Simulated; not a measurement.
# Ge2Ga2Cs4, PBE with spin-orbit coupling: a self-consistent calculation at fixed positions

Program: an electronic-structure code (development build), plane waves with its own PAW datasets. The cell is a known structure type with other elements put in, at an estimated volume. It was generated, and needn't be a real material.

## Input

Lengths are in Å, energies in eV and positions fractional. Keys for the starting density, mixing and convergence are left out.

```yaml
crystal:
  lattice:
    - [5.565823, 4.492646, 0.0]
    - [5.565823, -4.492646, 0.0]
    - [0.0, 0.0, -6.660678]
  atoms:
    - { symbol: Ge, position: [0.76858, 0.23142, 0.75] }
    - { symbol: Ge, position: [0.23142, 0.76858, 0.25] }
    - { symbol: Ga, position: [0.5, 0.5, 0.0] }
    - { symbol: Ga, position: [0.5, 0.5, 0.5] }
    - { symbol: Cs, position: [0.31534, 0.03424, 0.75] }
    - { symbol: Cs, position: [0.68466, 0.96576, 0.25] }
    - { symbol: Cs, position: [0.03424, 0.31534, 0.25] }
    - { symbol: Cs, position: [0.96576, 0.68466, 0.75] }
kpoints:
  mp_grid: { grid: [3, 3, 3], shift: [0.0, 0.0, 0.0] }
magnetization:
  noncollinear: true
  spin_orbit: true
scf:
  occupations: { method: fermi_dirac }
hamiltonian:
  pseudopotentials: { kind: paw_fr }
  xc: pbe
basis:
  ecutwfc: 420
```

## Result

- Free energy: -38855.9027 eV per cell, -4856.9878 eV per atom (its zero depends on the PAW datasets)
- Energy extrapolated to zero smearing: -38855.7871 eV per cell
- Valence electrons: 90
- k-points at the start of the run: 8
- Spin: spinor wavefunctions, with every site's spin moment under 0.01 μB

Electrons near each atom are the smooth valence density's integral over a sphere (radii in Å: Ge 1.40, Ga 1.40, Cs 1.40). The spheres may overlap, only waves up to 11 Å⁻¹ are summed, and the values aren't ionic charges.

| Atom | Electrons |
|---|---|
| Ge 1 | 12.60 |
| Ge 2 | 12.60 |
| Ga 3 | 11.64 |
| Ga 4 | 11.64 |
| Cs 5 | 6.68 |
| Cs 6 | 6.68 |
| Cs 7 | 6.68 |
| Cs 8 | 6.68 |

Long-wave Fourier components of the smooth valence density, as its integral over the cell times exp(-iG·r), in electrons:

| h k l | d, Å | Re | Im |
|---|---|---|---|
| 0 1 0 | 6.992 | -12.8 | 0.00 |
| 1 0 0 | 6.992 | -12.8 | 0.00 |
| 1 1 0 | 5.566 | 33.4 | 0.00 |
| 0 1 1 | 4.823 | 15.9 | 0.00 |
| 0 1 -1 | 4.823 | -15.9 | 0.00 |
| 1 0 1 | 4.823 | -15.9 | 0.00 |
| 1 0 -1 | 4.823 | 15.9 | 0.00 |
| 1 -1 0 | 4.493 | -5.41 | 0.00 |
| 1 -1 1 | 3.725 | 11.7 | 0.00 |
| 1 -1 -1 | 3.725 | -11.7 | 0.00 |
| 0 2 0 | 3.496 | 0.95 | 0.00 |
| 2 0 0 | 3.496 | 0.95 | 0.00 |
| 1 2 0 | 3.430 | -26.4 | 0.00 |
| 2 1 0 | 3.430 | -26.4 | 0.00 |

This state isn't known to be the ground state.
